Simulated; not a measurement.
# W2Li4O6, r2SCAN: a self-consistent calculation at fixed positions

Program: an electronic-structure code (development build), plane waves with its own PAW datasets. The cell is a known structure type with other elements put in, then strained and with its atoms displaced. It was generated, and needn't be a real material.

## Input

Lengths are in Å, energies in eV and positions fractional. Keys for the starting density, mixing and convergence are left out.

```yaml
crystal:
  lattice:
    - [5.06584, -0.007992, -0.003168]
    - [-2.539842, 4.384999, 0.001352]
    - [-2.538368, 1.464061, 5.014406]
  atoms:
    - { symbol: W, position: [0.981368, 0.986134, 0.984652] }
    - { symbol: W, position: [0.535162, 0.495393, 0.525924] }
    - { symbol: Li, position: [0.29155, 0.671648, 0.958807] }
    - { symbol: Li, position: [0.809077, 0.213728, 0.436264] }
    - { symbol: Li, position: [0.162501, 0.837852, 0.50362] }
    - { symbol: Li, position: [0.683231, 0.357126, 0.026793] }
    - { symbol: O, position: [0.881326, 0.69798, 0.741108] }
    - { symbol: O, position: [0.253487, 0.405177, 0.77183] }
    - { symbol: O, position: [0.579839, 0.066882, 0.759545] }
    - { symbol: O, position: [0.729487, 0.592868, 0.253088] }
    - { symbol: O, position: [0.130961, 0.241374, 0.239166] }
    - { symbol: O, position: [0.432887, 0.882029, 0.279317] }
kpoints:
  mp_grid: { grid: [4, 4, 4], shift: [0.0, 0.0, 0.0] }
magnetization:
  spin_polarized: false
scf:
  occupations: { method: gaussian, width: 0.053 }
  lower_state_search: "off"
hamiltonian:
  pseudopotentials: { kind: paw }
  xc: r2scan
basis:
  ecutwfc: 500
```

## Result

- Free energy: -25032.6272 eV per cell, -2086.0523 eV per atom (its zero depends on the PAW datasets)
- Energy extrapolated to zero smearing: -25032.6215 eV per cell
- Valence electrons: 76
- k-points at the start of the run: 36
- Spin: not polarised

Electrons near each atom are the smooth valence density's integral over a sphere (radii in Å: W 1.40, Li 1.40, O 0.95). The spheres may overlap, only waves up to 11 Å⁻¹ are summed, and the values aren't ionic charges.

| Atom | Electrons |
|---|---|
| W 1 | 12.61 |
| W 2 | 13.21 |
| Li 3 | 3.81 |
| Li 4 | 3.53 |
| Li 5 | 3.64 |
| Li 6 | 3.58 |
| O 7 | 5.93 |
| O 8 | 5.74 |
| O 9 | 5.78 |
| O 10 | 5.81 |
| O 11 | 5.75 |
| O 12 | 5.73 |

Long-wave Fourier components of the smooth valence density, as its integral over the cell times exp(-iG·r), in electrons:

| h k l | d, Å | Re | Im |
|---|---|---|---|
| 0 0 1 | 5.013 | 0.27 | 2.01 |
| 1 -1 -1 | 4.217 | 0.41 | 3.68 |
| 0 1 0 | 4.206 | -2.21 | 1.58 |
| 1 0 0 | 4.204 | -2.09 | 3.26 |
| 1 -1 0 | 3.791 | 14.7 | -2.09 |
| 1 0 -1 | 3.786 | 15.2 | -1.77 |
| 0 1 1 | 3.785 | 12.7 | -2.22 |
| 1 -1 -2 | 2.857 | 10.9 | 0.76 |
| 0 1 -1 | 2.853 | 9.84 | 0.89 |
| 1 0 1 | 2.851 | 11.0 | -1.26 |
| 1 -2 -1 | 2.534 | 7.31 | 2.52 |
| 2 -1 -1 | 2.533 | 9.25 | -0.47 |
| 1 1 0 | 2.527 | 4.19 | -1.87 |
| 0 0 2 | 2.506 | -5.98 | 2.86 |

This state isn't known to be the ground state.
